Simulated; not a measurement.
# Pb2Rh2HgIn, a composed functional: a self-consistent calculation at fixed positions

Program: an electronic-structure code (development build), plane waves with its own PAW datasets. The cell is a stack of two films. It was generated, and needn't be a real material.

## Input

Lengths are in Å, energies in eV and positions fractional. Keys for the starting density, mixing and convergence are left out.

```yaml
crystal:
  lattice:
    - [3.447883, 0.00114, -0.003674]
    - [0.868143, -3.234908, -0.010868]
    - [-0.012699, 0.036851, 11.943247]
  atoms:
    - { symbol: Pb, position: [0.562675, 0.347636, 0.084948] }
    - { symbol: Pb, position: [0.48389, 0.471894, 0.361875] }
    - { symbol: Rh, position: [0.962412, 0.960157, 0.210477] }
    - { symbol: Rh, position: [0.035433, 0.007435, 0.523845] }
    - { symbol: Hg, position: [0.241038, 0.460578, 0.713162] }
    - { symbol: In, position: [0.557481, 0.741744, 0.876791] }
kpoints:
  mp_grid: { grid: [5, 6, 2], shift: [0.5, 0.5, 0.5] }
magnetization:
  spin_polarized: false
scf:
  occupations: { method: fermi_dirac }
  lower_state_search: "off"
hamiltonian:
  pseudopotentials: { kind: paw }
  xc: { exchange: rpw86, correlation: pbe }
basis:
  ecutwfc: 420
```

## Result

- Free energy: -56411.3930 eV per cell, -9401.8988 eV per atom (its zero depends on the PAW datasets)
- Energy extrapolated to zero smearing: -56411.3316 eV per cell
- Valence electrons: 95
- k-points at the start of the run: 30
- Spin: not polarised

Electrons near each atom are the smooth valence density's integral over a sphere (radii in Å: Pb 1.40, Rh 1.40, Hg 1.40, In 1.40). The spheres may overlap, only waves up to 11 Å⁻¹ are summed, and the values aren't ionic charges.

| Atom | Electrons |
|---|---|
| Pb 1 | 12.44 |
| Pb 2 | 12.10 |
| Rh 3 | 16.58 |
| Rh 4 | 15.94 |
| Hg 5 | 18.66 |
| In 6 | 11.59 |

Long-wave Fourier components of the smooth valence density, as its integral over the cell times exp(-iG·r), in electrons:

| h k l | d, Å | Re | Im |
|---|---|---|---|
| 0 0 1 | 11.943 | -4.93 | -2.95 |
| 0 0 2 | 5.971 | -10.6 | -7.15 |
| 0 0 3 | 3.981 | -9.33 | -4.02 |
| 1 0 0 | 3.330 | -0.11 | -8.07 |
| 0 1 0 | 3.235 | -3.35 | -0.92 |
| 1 0 -1 | 3.208 | -29.7 | 15.1 |
| 1 0 1 | 3.208 | -0.16 | 7.53 |
| 0 1 -1 | 3.127 | -0.68 | 16.1 |
| 0 1 1 | 3.118 | -8.57 | -10.3 |
| 0 0 4 | 2.986 | 3.73 | 4.57 |
| 1 0 -2 | 2.909 | 2.25 | 24.3 |
| 1 0 2 | 2.908 | -6.39 | -8.28 |
| 0 1 -2 | 2.852 | 21.8 | 3.87 |
| 0 1 2 | 2.837 | -0.73 | -8.73 |

This state isn't known to be the ground state.
